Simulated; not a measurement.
# RhSn, r2SCAN: a self-consistent calculation at fixed positions

Program: an electronic-structure code (development build), plane waves with its own PAW datasets. The cell is a known structure type with other elements put in, at an estimated volume. It was generated, and needn't be a real material.

## Input

Lengths are in Å, energies in eV and positions fractional. Keys for the starting density, mixing and convergence are left out.

```yaml
crystal:
  lattice:
    - [0.0, 2.7813, 2.7813]
    - [2.7813, 0.0, 2.7813]
    - [2.7813, 2.7813, 0.0]
  atoms:
    - { symbol: Rh, position: [0.5, 0.5, 0.5] }
    - { symbol: Sn, position: [0.0, 0.0, 0.0] }
kpoints:
  mp_grid: { grid: [6, 6, 6], shift: [0.0, 0.0, 0.0] }
magnetization:
  spin_polarized: false
scf:
  occupations: { method: fermi_dirac }
  lower_state_search: "off"
hamiltonian:
  pseudopotentials: { kind: paw }
  xc: r2scan
basis:
  ecutwfc: 500
```

## Result

- Free energy: -12454.0182 eV per cell, -6227.0091 eV per atom (its zero depends on the PAW datasets)
- Energy extrapolated to zero smearing: -12453.9982 eV per cell
- Valence electrons: 31
- k-points at the start of the run: 16
- Spin: not polarised

Electrons near each atom are the smooth valence density's integral over a sphere (radii in Å: Rh 1.40, Sn 1.40). The spheres may overlap, only waves up to 11 Å⁻¹ are summed, and the values aren't ionic charges.

| Atom | Electrons |
|---|---|
| Rh 1 | 16.19 |
| Sn 2 | 12.23 |

Long-wave Fourier components of the smooth valence density, as the integral over the cell of the density times exp(-iG·r), in electrons:

| h k l | d, Å | Re | Im |
|---|---|---|---|
| 0 0 1 | 3.212 | -2.77 | 0.00 |
| 0 1 0 | 3.212 | -2.77 | 0.00 |
| 1 0 0 | 3.212 | -2.77 | 0.00 |
| 1 1 1 | 3.212 | -2.77 | 0.00 |
| 0 1 1 | 2.781 | 17.6 | 0.00 |
| 1 0 1 | 2.781 | 17.6 | 0.00 |
| 1 1 0 | 2.781 | 17.6 | 0.00 |
| 1 2 1 | 1.967 | 11.7 | 0.00 |
| 2 1 1 | 1.967 | 11.7 | 0.00 |
| 0 1 -1 | 1.967 | 11.7 | 0.00 |
| 1 0 -1 | 1.967 | 11.7 | 0.00 |
| 1 1 2 | 1.967 | 11.7 | 0.00 |
| 1 -1 0 | 1.967 | 11.7 | 0.00 |
| 0 1 2 | 1.677 | -0.84 | 0.00 |

This state isn't known to be the ground state.
